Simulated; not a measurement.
# Sr2CuGe2Cl2, a composed functional: a self-consistent calculation at fixed positions

Program: an electronic-structure code (development build), plane waves with its own PAW datasets. The cell is a known structure type with other elements put in, at an estimated volume. It was generated, and needn't be a real material.

## Input

Lengths are in Å, energies in eV and positions fractional. Keys for the starting density, mixing and convergence are left out.

```yaml
crystal:
  lattice:
    - [0.0, 4.229483, 0.0]
    - [4.229483, 0.0, 0.0]
    - [2.114742, 2.114742, -8.30894]
  atoms:
    - { symbol: Sr, position: [0.3922, 0.3922, 0.2156] }
    - { symbol: Sr, position: [0.6078, 0.6078, 0.7844] }
    - { symbol: Cu, position: [0.0, 0.0, 0.0] }
    - { symbol: Ge, position: [0.5, 0.0, 0.0] }
    - { symbol: Ge, position: [0.0, 0.5, 0.0] }
    - { symbol: Cl, position: [0.1832, 0.1832, 0.6336] }
    - { symbol: Cl, position: [0.8168, 0.8168, 0.3664] }
kpoints:
  mp_grid: { grid: [3, 3, 1], shift: [0, 0, 0] }
magnetization:
  spin_polarized: false
scf:
  occupations: { method: fermi_dirac }
hamiltonian:
  pseudopotentials: { kind: paw }
  xc:
    exchange: pbe
    correlation: pbe
    exx: [{ coeff: 0.391, omega: 0.458 }, { coeff: 0.123 }]
basis:
  ecutwfc: 420
```

## Result

The hybrid ran on the mesh above. Its free energy and density were then corrected to a 5×5×2 mesh, by adding the change that a PBE run showed between the two meshes.

- Free energy: -24475.7624 eV per cell, -3496.5375 eV per atom (its zero depends on the PAW datasets)
- Valence electrons: 81
- k-points at the start of the run: 4
- Spin: not polarised

Electrons near each atom are the smooth valence density's integral over a sphere (radii in Å: Sr 1.40, Cu 1.40, Ge 1.40, Cl 1.28). The spheres may overlap, only waves up to 11 Å⁻¹ are summed, and the values aren't ionic charges.

| Atom | Electrons |
|---|---|
| Sr 1 | 8.17 |
| Sr 2 | 8.17 |
| Cu 3 | 19.69 |
| Ge 4 | 13.66 |
| Ge 5 | 13.66 |
| Cl 6 | 6.23 |
| Cl 7 | 6.23 |

Long-wave Fourier components of the smooth valence density, as its integral over the cell times exp(-iG·r), in electrons:

| h k l | d, Å | Re | Im |
|---|---|---|---|
| 0 0 1 | 8.309 | 39.8 | 0.00 |
| 0 0 2 | 4.154 | 26.5 | 0.00 |
| 0 1 0 | 4.099 | 10.6 | 0.00 |
| 1 0 0 | 4.099 | 10.6 | 0.00 |
| 0 1 1 | 4.099 | 10.6 | 0.00 |
| 1 0 1 | 4.099 | 10.6 | 0.00 |
| 0 1 -1 | 3.362 | 12.0 | 0.00 |
| 1 0 -1 | 3.362 | 12.0 | 0.00 |
| 0 1 2 | 3.362 | 12.0 | 0.00 |
| 1 0 2 | 3.362 | 12.0 | 0.00 |
| 1 -1 0 | 2.991 | 11.4 | 0.00 |
| 1 1 1 | 2.991 | 11.4 | 0.00 |
| 1 1 0 | 2.814 | -6.95 | 0.00 |
| 1 -1 1 | 2.814 | -6.94 | 0.00 |

This state isn't known to be the ground state.
